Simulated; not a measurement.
# Se7KP2In, r2SCAN: a self-consistent calculation at fixed positions

Program: an electronic-structure code (development build), plane waves with its own PAW datasets. The cell is a known structure type with other elements put in, then strained and with its atoms displaced. It was generated, and needn't be a real material.

## Input

Lengths are in Å, energies in eV and positions fractional. Keys for the starting density, mixing and convergence are left out.

```yaml
crystal:
  lattice:
    - [4.481951, 5.17421, -0.014548]
    - [4.596477, -5.274744, 0.007911]
    - [1.019019, 0.002824, -6.599683]
  atoms:
    - { symbol: Se, position: [0.700252, 0.636174, 0.288008] }
    - { symbol: Se, position: [0.334629, 0.27, 0.715632] }
    - { symbol: Se, position: [0.888189, 0.518379, 0.824912] }
    - { symbol: Se, position: [0.483914, 0.120112, 0.168692] }
    - { symbol: K, position: [0.927547, 0.097365, 0.506001] }
    - { symbol: P, position: [0.981814, 0.651101, 0.076274] }
    - { symbol: P, position: [0.358022, 0.019996, 0.910669] }
    - { symbol: In, position: [0.528373, 0.508167, 0.994595] }
    - { symbol: Se, position: [0.048842, 0.967396, 0.007775] }
    - { symbol: Se, position: [0.168632, 0.513754, 0.241881] }
    - { symbol: Se, position: [0.463463, 0.80885, 0.777702] }
kpoints:
  mp_grid: { grid: [3, 3, 3], shift: [0.0, 0.5, 0.5] }
magnetization:
  spin_polarized: false
scf:
  occupations: { method: fermi_dirac, width: 0.0648 }
  lower_state_search: "off"
hamiltonian:
  pseudopotentials: { kind: paw }
  xc: r2scan
basis:
  ecutwfc: 500
```

## Result

- Free energy: -47023.0928 eV per cell, -4274.8266 eV per atom (its zero depends on the PAW datasets)
- Energy extrapolated to zero smearing: -47023.0928 eV per cell
- Valence electrons: 144
- k-points at the start of the run: 14
- Spin: not polarised

Electrons near each atom are the smooth valence density's integral over a sphere (radii in Å: Se 1.40, K 1.40, P 1.39, In 1.40). The spheres may overlap, only waves up to 11 Å⁻¹ are summed, and the values aren't ionic charges.

| Atom | Electrons |
|---|---|
| Se 1 | 15.12 |
| Se 2 | 15.22 |
| Se 3 | 15.25 |
| Se 4 | 15.18 |
| K 5 | 7.78 |
| P 6 | 5.44 |
| P 7 | 5.82 |
| In 8 | 11.45 |
| Se 9 | 15.39 |
| Se 10 | 15.29 |
| Se 11 | 15.43 |

Long-wave Fourier components of the smooth valence density, as its integral over the cell times exp(-iG·r), in electrons:

| h k l | d, Å | Re | Im |
|---|---|---|---|
| 0 1 0 | 6.882 | -13.8 | 4.96 |
| 1 0 0 | 6.731 | -11.4 | -8.48 |
| 0 0 1 | 6.599 | 35.5 | 0.29 |
| 1 -1 0 | 5.223 | 13.6 | -16.5 |
| 0 1 1 | 5.062 | 3.97 | 14.7 |
| 1 0 1 | 5.017 | 3.89 | -10.1 |
| 0 1 -1 | 4.511 | -3.81 | 1.37 |
| 1 1 0 | 4.485 | -21.5 | -8.06 |
| 1 0 -1 | 4.457 | -10.3 | -0.84 |
| 1 -1 1 | 4.104 | -0.18 | -21.7 |
| 1 -1 -1 | 4.087 | 0.18 | -20.6 |
| 1 1 1 | 4.006 | 26.3 | -3.16 |
| 1 1 -1 | 3.470 | -13.4 | -1.35 |
| 0 2 0 | 3.441 | 24.3 | -21.2 |

This state isn't known to be the ground state.
